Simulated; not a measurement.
# SmSe, PBE: a self-consistent calculation at fixed positions

Program: an electronic-structure code (development build), plane waves with its own PAW datasets. The cell matches entry 9008721 of the Crystallography Open Database, at 0.999 times its volume per atom.

## Input

Lengths are in Å, energies in eV and positions fractional. Keys for the starting density, mixing and convergence are left out.

```yaml
crystal:
  lattice:
    - [0.0, 3.098613, 3.098613]
    - [3.098613, 0.0, 3.098613]
    - [3.098613, 3.098613, 0.0]
  atoms:
    - { symbol: Sm, position: [0.0, 0.0, 0.0] }
    - { symbol: Se, position: [0.5, 0.5, 0.5] }
kpoints:
  mp_grid: { grid: [5, 5, 5], shift: [0.0, 0.0, 0.0] }
magnetization:
  spin_polarized: false
scf:
  occupations: { method: fermi_dirac }
  lower_state_search: "off"
hamiltonian:
  pseudopotentials: { kind: paw }
  xc: pbe
basis:
  ecutwfc: 420
```

## Result

- Free energy: -13712.9591 eV per cell, -6856.4795 eV per atom (its zero depends on the PAW datasets)
- Energy extrapolated to zero smearing: -13712.5322 eV per cell
- Valence electrons: 32
- k-points at the start of the run: 10
- Spin: not polarised

Electrons near each atom are the smooth valence density's integral over a sphere (radii in Å: Sm 1.40, Se 1.40). The spheres may overlap, only waves up to 11 Å⁻¹ are summed, and the values aren't ionic charges.

| Atom | Electrons |
|---|---|
| Sm 1 | 13.66 |
| Se 2 | 15.08 |

Long-wave Fourier components of the smooth valence density, as its integral over the cell times exp(-iG·r), in electrons:

| h k l | d, Å | Re | Im |
|---|---|---|---|
| 1 1 1 | 3.578 | -2.02 | 0.00 |
| 0 0 1 | 3.578 | -2.02 | 0.00 |
| 0 1 0 | 3.578 | -2.02 | 0.00 |
| 1 0 0 | 3.578 | -2.02 | 0.00 |
| 0 1 1 | 3.099 | 20.1 | 0.00 |
| 1 0 1 | 3.099 | 20.1 | 0.00 |
| 1 1 0 | 3.099 | 20.1 | 0.00 |
| 1 1 2 | 2.191 | 14.5 | 0.00 |
| 1 2 1 | 2.191 | 14.5 | 0.00 |
| 1 -1 0 | 2.191 | 14.5 | 0.00 |
| 2 1 1 | 2.191 | 14.5 | 0.00 |
| 0 1 -1 | 2.191 | 14.5 | 0.00 |
| 1 0 -1 | 2.191 | 14.5 | 0.00 |
| 0 1 2 | 1.869 | -2.61 | 0.00 |

This state isn't known to be the ground state.
